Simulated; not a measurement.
# Au4In2Lu2, PBE: a self-consistent calculation at fixed positions

Program: an electronic-structure code (development build), plane waves with its own PAW datasets. The cell is strained, with displaced atoms. It was generated, and needn't be a real material.

## Input

Lengths are in Å, energies in eV and positions fractional. Keys for the starting density, mixing and convergence are left out.

```yaml
crystal:
  lattice:
    - [-3.256449, 6.758076, 3.284588]
    - [3.444095, -0.048781, 3.569796]
    - [3.422657, 3.475813, -0.027342]
  atoms:
    - { symbol: Au, position: [0.132674, 0.360455, 0.238893] }
    - { symbol: Au, position: [0.611742, 0.862891, 0.258438] }
    - { symbol: Au, position: [0.384025, 0.123704, 0.720299] }
    - { symbol: Au, position: [0.87611, 0.645003, 0.731567] }
    - { symbol: In, position: [0.996686, 0.006708, 0.981015] }
    - { symbol: In, position: [0.497017, 0.482645, 0.011046] }
    - { symbol: Lu, position: [0.239574, 0.742718, 0.509865] }
    - { symbol: Lu, position: [0.76508, 0.258883, 0.470357] }
kpoints:
  mp_grid: { grid: [3, 4, 5], shift: [0.0, 0.0, 0.0] }
magnetization:
  spin_polarized: false
scf:
  occupations: { method: fermi_dirac }
  lower_state_search: "off"
hamiltonian:
  pseudopotentials: { kind: paw }
  xc: pbe
basis:
  ecutwfc: 420
```

## Result

- Free energy: -93262.8036 eV per cell, -11657.8505 eV per atom (its zero depends on the PAW datasets)
- Energy extrapolated to zero smearing: -93262.7437 eV per cell
- Valence electrons: 152
- k-points at the start of the run: 31
- Spin: not polarised

Electrons near each atom are the smooth valence density's integral over a sphere (radii in Å: Au 1.40, In 1.40, Lu 1.40). The spheres may overlap, only waves up to 11 Å⁻¹ are summed, and the values aren't ionic charges.

| Atom | Electrons |
|---|---|
| Au 1 | 17.94 |
| Au 2 | 17.88 |
| Au 3 | 17.89 |
| Au 4 | 17.93 |
| In 5 | 11.49 |
| In 6 | 11.49 |
| Lu 7 | 22.92 |
| Lu 8 | 22.89 |

Long-wave Fourier components of the smooth valence density, as its integral over the cell times exp(-iG·r), in electrons:

| h k l | d, Å | Re | Im |
|---|---|---|---|
| 1 0 0 | 7.682 | 1.53 | -1.05 |
| 0 1 0 | 4.300 | -0.35 | -0.27 |
| 1 0 1 | 4.215 | 1.81 | 2.25 |
| 0 1 1 | 4.146 | -6.55 | 0.53 |
| 1 -1 0 | 4.056 | -18.3 | 0.12 |
| 0 0 1 | 4.024 | -24.7 | -2.26 |
| 1 1 1 | 3.985 | -22.3 | -0.25 |
| 2 0 0 | 3.841 | -17.3 | 2.01 |
| 1 1 0 | 3.507 | 1.32 | -0.10 |
| 2 0 1 | 3.436 | 1.52 | -1.13 |
| 1 -1 -1 | 3.384 | 1.73 | 1.86 |
| 1 0 -1 | 3.145 | -3.73 | -2.25 |
| 2 -1 0 | 3.141 | 0.42 | 0.81 |
| 2 1 1 | 3.137 | -2.76 | -1.62 |

This state isn't known to be the ground state.
